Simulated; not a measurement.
# Fe4O6, revPBE: a self-consistent calculation at fixed positions

Program: an electronic-structure code (development build), plane waves with its own PAW datasets. The cell is strained, with displaced atoms. It was generated, and needn't be a real material.

## Input

Lengths are in Å, energies in eV and positions fractional. Keys for the starting density, mixing and convergence are left out.

```yaml
crystal:
  lattice:
    - [5.012017, -0.014459, -0.009444]
    - [-2.518754, 1.482602, 4.555239]
    - [-2.493487, -4.372086, -0.010166]
  atoms:
    - { symbol: Fe, position: [0.720713, 0.063564, 0.323325] }
    - { symbol: Fe, position: [0.245151, 0.356637, 0.159315] }
    - { symbol: Fe, position: [0.238801, 0.905631, 0.611972] }
    - { symbol: Fe, position: [0.749233, 0.603411, 0.899891] }
    - { symbol: O, position: [0.840833, 0.810704, 0.233307] }
    - { symbol: O, position: [0.145795, 0.71013, 0.932384] }
    - { symbol: O, position: [0.412681, 0.682009, 0.560067] }
    - { symbol: O, position: [0.203067, 0.210253, 0.744394] }
    - { symbol: O, position: [0.818073, 0.25146, 0.024141] }
    - { symbol: O, position: [0.490219, 0.179696, 0.397093] }
kpoints:
  mp_grid: { grid: [5, 4, 4], shift: [0.5, 0.0, 0.5] }
magnetization:
  spin_polarized: false
scf:
  occupations: { method: fermi_dirac }
  lower_state_search: "off"
hamiltonian:
  pseudopotentials: { kind: paw }
  xc: revpbe
basis:
  ecutwfc: 420
```

## Result

- Free energy: -21340.1853 eV per cell, -2134.0185 eV per atom (its zero depends on the PAW datasets)
- Energy extrapolated to zero smearing: -21339.9850 eV per cell
- Valence electrons: 100
- k-points at the start of the run: 40
- Spin: not polarised

Electrons near each atom are the smooth valence density's integral over a sphere (radii in Å: Fe 1.40, O 0.95). The spheres may overlap, only waves up to 11 Å⁻¹ are summed, and the values aren't ionic charges.

| Atom | Electrons |
|---|---|
| Fe 1 | 16.64 |
| Fe 2 | 16.48 |
| Fe 3 | 16.64 |
| Fe 4 | 16.90 |
| O 5 | 5.82 |
| O 6 | 5.67 |
| O 7 | 5.61 |
| O 8 | 5.62 |
| O 9 | 5.73 |
| O 10 | 5.72 |

Long-wave Fourier components of the smooth valence density, as its integral over the cell times exp(-iG·r), in electrons:

| h k l | d, Å | Re | Im |
|---|---|---|---|
| 0 1 0 | 4.545 | 6.50 | -0.48 |
| 1 -1 0 | 4.162 | 2.45 | -2.64 |
| 0 0 1 | 4.161 | 3.03 | -6.36 |
| 1 0 -1 | 4.135 | 0.26 | 8.47 |
| 0 1 -1 | 3.696 | -6.67 | 3.24 |
| 1 0 0 | 3.663 | -0.99 | -3.11 |
| 1 -1 -1 | 3.661 | -11.4 | 0.72 |
| 1 -2 0 | 2.695 | -33.0 | 2.09 |
| 0 1 1 | 2.681 | -38.4 | -7.48 |
| 1 1 -1 | 2.681 | -43.2 | -8.14 |
| 1 -1 1 | 2.529 | 30.8 | -1.98 |
| 1 0 -2 | 2.516 | 31.8 | 3.16 |
| 2 -1 -1 | 2.506 | 22.1 | 2.77 |
| 0 2 -1 | 2.322 | -13.0 | -1.58 |

This state isn't known to be the ground state.
